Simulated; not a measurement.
# Zr2Ni6, r2SCAN: a self-consistent calculation at fixed positions

Program: an electronic-structure code (development build), plane waves with its own PAW datasets. The cell is a known structure type with other elements put in, then strained and with its atoms displaced. It was generated, and needn't be a real material.

## Input

Lengths are in Å, energies in eV and positions fractional. Keys for the starting density, mixing and convergence are left out.

```yaml
crystal:
  lattice:
    - [5.338972, 0.125963, 0.047386]
    - [-2.560399, 4.521082, -0.046017]
    - [0.038028, -0.020686, 4.222873]
  atoms:
    - { symbol: Zr, position: [0.334805, 0.661995, 0.244913] }
    - { symbol: Zr, position: [0.665801, 0.335182, 0.756387] }
    - { symbol: Ni, position: [0.84211, 0.66782, 0.241576] }
    - { symbol: Ni, position: [0.147405, 0.835202, 0.772644] }
    - { symbol: Ni, position: [0.344031, 0.177506, 0.252603] }
    - { symbol: Ni, position: [0.161598, 0.322734, 0.75327] }
    - { symbol: Ni, position: [0.833282, 0.175224, 0.276119] }
    - { symbol: Ni, position: [0.670993, 0.824045, 0.746529] }
kpoints:
  mp_grid: { grid: [4, 4, 4], shift: [0.0, 0.0, 0.5] }
magnetization:
  spin_polarized: false
scf:
  occupations: { method: gaussian, width: 0.0364 }
  lower_state_search: "off"
hamiltonian:
  pseudopotentials: { kind: paw }
  xc: r2scan
basis:
  ecutwfc: 500
```

## Result

- Free energy: -43464.6674 eV per cell, -5433.0834 eV per atom (its zero depends on the PAW datasets)
- Energy extrapolated to zero smearing: -43464.6648 eV per cell
- Valence electrons: 132
- k-points at the start of the run: 32
- Spin: not polarised

Electrons near each atom are the smooth valence density's integral over a sphere (radii in Å: Zr 1.40, Ni 1.38). The spheres may overlap, only waves up to 11 Å⁻¹ are summed, and the values aren't ionic charges.

| Atom | Electrons |
|---|---|
| Zr 1 | 10.32 |
| Zr 2 | 10.39 |
| Ni 3 | 17.96 |
| Ni 4 | 17.89 |
| Ni 5 | 17.95 |
| Ni 6 | 17.92 |
| Ni 7 | 17.93 |
| Ni 8 | 17.93 |

Long-wave Fourier components of the smooth valence density, as its integral over the cell times exp(-iG·r), in electrons:

| h k l | d, Å | Re | Im |
|---|---|---|---|
| 1 0 0 | 4.708 | 9.34 | 1.67 |
| 0 1 0 | 4.580 | 5.59 | -1.10 |
| 1 -1 0 | 4.517 | 9.78 | -2.66 |
| 0 0 1 | 4.222 | 0.81 | 0.07 |
| 1 0 1 | 3.160 | 12.6 | -0.93 |
| 1 0 -1 | 3.127 | -11.3 | -5.52 |
| 0 1 -1 | 3.121 | 12.9 | 2.28 |
| 1 -1 1 | 3.117 | -12.0 | -0.12 |
| 0 1 1 | 3.088 | -14.9 | 5.72 |
| 1 -1 -1 | 3.053 | 13.0 | -8.31 |
| 1 1 0 | 2.706 | -15.4 | 1.68 |
| 2 -1 0 | 2.667 | -15.0 | -3.12 |
| 1 -2 0 | 2.597 | -15.3 | -2.52 |
| 2 0 0 | 2.354 | -34.3 | 0.15 |

This state isn't known to be the ground state.
